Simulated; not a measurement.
# WFeBa2O6, a composed functional +U: a self-consistent calculation at fixed positions

Program: an electronic-structure code (development build), plane waves with its own PAW datasets. The cell is disordered. It was generated, and needn't be a real material.

## Input

Lengths are in Å, energies in eV and positions fractional. Keys for the starting density, mixing and convergence are left out.

```yaml
crystal:
  lattice:
    - [4.347749, -0.959201, 0.308315]
    - [-0.534704, 5.423961, 0.390882]
    - [0.856596, -0.911455, 6.128921]
  atoms:
    - { symbol: W, position: [0.237099, 0.40404, 0.264919] }
    - { symbol: Fe, position: [0.285333, 0.847041, 0.927526] }
    - { symbol: Ba, position: [0.551471, 0.155516, 0.505742] }
    - { symbol: Ba, position: [0.903546, 0.181164, 0.916566] }
    - { symbol: O, position: [0.73481, 0.758814, 0.518784] }
    - { symbol: O, position: [0.237643, 0.708185, 0.493808] }
    - { symbol: O, position: [0.214989, 0.572327, 0.707721] }
    - { symbol: O, position: [0.335407, 0.815702, 0.234547] }
    - { symbol: O, position: [0.940102, 0.605919, 0.143455] }
    - { symbol: O, position: [0.651971, 0.58315, 0.011451] }
kpoints:
  mp_grid: { grid: [4, 4, 3], shift: [0.0, 0.5, 0.5] }
magnetization:
  spin_polarized: false
scf:
  occupations: { method: fermi_dirac }
  lower_state_search: "off"
hamiltonian:
  pseudopotentials: { kind: paw }
  xc: { exchange: { rpw86: 0.37, b88: 0.63 }, correlation: pbe }
  hubbard:
    projectors: all-electron-ortho-atomic
    sites:
      - { species: Fe, l: d, u_eff: 5.41 }
      - { species: W, l: d, u_eff: 3.46 }
basis:
  ecutwfc: 420
```

## Result

- Free energy: -30295.7373 eV per cell, -3029.5737 eV per atom (its zero depends on the PAW datasets)
- Energy extrapolated to zero smearing: -30295.6559 eV per cell
- Valence electrons: 86
- k-points at the start of the run: 24
- Spin: not polarised

Electrons near each atom are the smooth valence density's integral over a sphere (radii in Å: W 1.40, Fe 1.40, Ba 1.40, O 0.95). The spheres may overlap, only waves up to 11 Å⁻¹ are summed, and the values aren't ionic charges.

| Atom | Electrons |
|---|---|
| W 1 | 12.42 |
| Fe 2 | 15.80 |
| Ba 3 | 7.58 |
| Ba 4 | 7.59 |
| O 5 | 5.36 |
| O 6 | 5.61 |
| O 7 | 5.65 |
| O 8 | 5.65 |
| O 9 | 5.54 |
| O 10 | 5.50 |

Eigenvalues of the Hubbard occupation matrices (for one spin):

- W 1 5d: 0.22 0.25 0.28 0.82 0.88
- Fe 2 3d: 0.20 0.25 0.95 0.97 0.98

Long-wave Fourier components of the smooth valence density, as its integral over the cell times exp(-iG·r), in electrons:

| h k l | d, Å | Re | Im |
|---|---|---|---|
| 0 0 1 | 6.083 | 7.92 | -5.79 |
| 0 1 0 | 5.205 | -7.19 | 17.9 |
| 1 0 0 | 4.151 | -2.68 | -20.6 |
| 0 1 -1 | 3.992 | 4.74 | -4.54 |
| 0 1 1 | 3.919 | -0.89 | 13.5 |
| 1 -1 0 | 3.838 | -17.8 | 4.85 |
| 1 0 1 | 3.838 | 1.45 | -3.67 |
| 1 -1 1 | 3.614 | -3.97 | -11.0 |
| 1 0 -1 | 3.128 | 5.82 | -3.33 |
| 0 0 2 | 3.042 | 8.73 | 4.57 |
| 1 -1 -1 | 2.971 | -5.74 | -1.13 |
| 1 1 0 | 2.863 | 4.17 | -2.51 |
| 1 0 2 | 2.755 | 3.12 | 8.67 |
| 1 1 1 | 2.741 | 10.8 | -8.22 |

This state isn't known to be the ground state.
